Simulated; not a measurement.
# Ge2S2Ta2, a composed functional: a self-consistent calculation at fixed positions

Program: an electronic-structure code (development build), plane waves with its own PAW datasets. The cell is a known structure type with other elements put in, then strained and with its atoms displaced. It was generated, and needn't be a real material.

## Input

Lengths are in Å, energies in eV and positions fractional. Keys for the starting density, mixing and convergence are left out.

```yaml
crystal:
  lattice:
    - [3.752333, 0.024698, 0.146729]
    - [0.024698, 3.578786, -0.080231]
    - [0.307119, -0.167932, 7.4808]
  atoms:
    - { symbol: Ge, position: [0.990846, 0.003772, 0.005067] }
    - { symbol: Ge, position: [0.466646, 0.502934, 0.98098] }
    - { symbol: S, position: [0.472664, 0.090916, 0.643134] }
    - { symbol: S, position: [0.005281, 0.497383, 0.363117] }
    - { symbol: Ta, position: [0.468141, 0.966166, 0.277941] }
    - { symbol: Ta, position: [0.977475, 0.521426, 0.739041] }
kpoints:
  mp_grid: { grid: [5, 5, 3], shift: [0.5, 0.5, 0.5] }
magnetization:
  spin_polarized: false
scf:
  occupations: { method: fermi_dirac }
  lower_state_search: "off"
hamiltonian:
  pseudopotentials: { kind: paw }
  xc: { exchange: r2scan, correlation: pbe }
basis:
  ecutwfc: 500
```

## Result

- Free energy: -30302.9103 eV per cell, -5050.4850 eV per atom (its zero depends on the PAW datasets)
- Energy extrapolated to zero smearing: -30302.8725 eV per cell
- Valence electrons: 66
- k-points at the start of the run: 38
- Spin: not polarised

Electrons near each atom are the smooth valence density's integral over a sphere (radii in Å: Ge 1.40, S 1.32, Ta 1.40). The spheres may overlap, only waves up to 11 Å⁻¹ are summed, and the values aren't ionic charges.

| Atom | Electrons |
|---|---|
| Ge 1 | 13.41 |
| Ge 2 | 13.44 |
| S 3 | 5.54 |
| S 4 | 5.52 |
| Ta 5 | 11.05 |
| Ta 6 | 11.27 |

Long-wave Fourier components of the smooth valence density, as its integral over the cell times exp(-iG·r), in electrons:

| h k l | d, Å | Re | Im |
|---|---|---|---|
| 0 0 1 | 7.457 | 16.5 | 1.42 |
| 1 0 0 | 3.743 | 0.38 | -2.83 |
| 0 0 2 | 3.729 | 4.35 | 3.60 |
| 0 1 0 | 3.576 | -0.70 | 0.78 |
| 1 0 1 | 3.459 | -1.02 | 7.47 |
| 0 1 -1 | 3.283 | -2.10 | 12.1 |
| 1 0 -1 | 3.242 | 2.75 | -8.83 |
| 0 1 1 | 3.168 | 1.48 | -10.3 |
| 1 0 2 | 2.755 | 0.91 | -1.78 |
| 0 1 -2 | 2.642 | 1.98 | 2.37 |
| 1 1 0 | 2.607 | 3.40 | 0.53 |
| 1 -1 0 | 2.565 | 3.63 | 0.14 |
| 1 0 -2 | 2.541 | -0.46 | 0.28 |
| 0 1 2 | 2.524 | -0.83 | -5.19 |

This state isn't known to be the ground state.
